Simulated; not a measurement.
# La2Co2O3Se2, PBE: a self-consistent calculation at fixed positions

Program: an electronic-structure code (development build), plane waves with its own PAW datasets. The cell is strained, with displaced atoms. It was generated, and needn't be a real material.

## Input

Lengths are in Å, energies in eV and positions fractional. Keys for the starting density, mixing and convergence are left out.

```yaml
crystal:
  lattice:
    - [0.002832, 4.012887, -0.028434]
    - [4.01095, 0.002832, -0.036727]
    - [2.090026, 2.072222, -9.122103]
  atoms:
    - { symbol: La, position: [0.655133, 0.709993, 0.654864] }
    - { symbol: La, position: [0.359407, 0.329978, 0.360147] }
    - { symbol: Co, position: [0.98587, 0.476259, 0.01645] }
    - { symbol: Co, position: [0.584304, 0.015925, 0.987717] }
    - { symbol: O, position: [0.262249, 0.720454, 0.486885] }
    - { symbol: O, position: [0.736206, 0.16321, 0.48615] }
    - { symbol: O, position: [0.46095, 0.515849, 0.021572] }
    - { symbol: Se, position: [0.052179, 0.083925, 0.832227] }
    - { symbol: Se, position: [0.878888, 0.870521, 0.196959] }
kpoints:
  mp_grid: { grid: [5, 5, 2], shift: [0.5, 0.0, 0.5] }
magnetization:
  spin_polarized: false
scf:
  occupations: { method: fermi_dirac }
  lower_state_search: "off"
hamiltonian:
  pseudopotentials: { kind: paw }
  xc: pbe
basis:
  ecutwfc: 420
```

## Result

- Free energy: -35400.0140 eV per cell, -3933.3349 eV per atom (its zero depends on the PAW datasets)
- Energy extrapolated to zero smearing: -35399.9022 eV per cell
- Valence electrons: 106
- k-points at the start of the run: 25
- Spin: not polarised

Electrons near each atom are the smooth valence density's integral over a sphere (radii in Å: La 1.40, Co 1.39, O 0.95, Se 1.40). The spheres may overlap, only waves up to 11 Å⁻¹ are summed, and the values aren't ionic charges.

| Atom | Electrons |
|---|---|
| La 1 | 8.31 |
| La 2 | 8.46 |
| Co 3 | 16.78 |
| Co 4 | 16.98 |
| O 5 | 5.69 |
| O 6 | 5.76 |
| O 7 | 5.61 |
| Se 8 | 15.35 |
| Se 9 | 15.13 |

Long-wave Fourier components of the smooth valence density, as its integral over the cell times exp(-iG·r), in electrons:

| h k l | d, Å | Re | Im |
|---|---|---|---|
| 0 0 1 | 9.088 | 27.5 | -2.87 |
| 0 0 2 | 4.544 | 23.6 | 3.30 |
| 0 1 1 | 3.931 | 9.77 | 1.61 |
| 1 0 1 | 3.930 | 14.6 | 8.50 |
| 1 0 0 | 3.907 | 10.1 | 12.0 |
| 0 1 0 | 3.901 | 12.0 | 1.01 |
| 0 1 2 | 3.373 | 5.39 | 2.07 |
| 1 0 2 | 3.367 | 0.18 | 1.83 |
| 1 0 -1 | 3.324 | 5.44 | 7.45 |
| 0 1 -1 | 3.316 | -2.49 | -8.31 |
| 0 0 3 | 3.029 | 6.77 | -0.34 |
| 1 1 1 | 2.838 | 1.49 | 5.12 |
| 1 -1 0 | 2.835 | 0.34 | 12.6 |
| 1 1 2 | 2.727 | -6.33 | 11.7 |

This state isn't known to be the ground state.
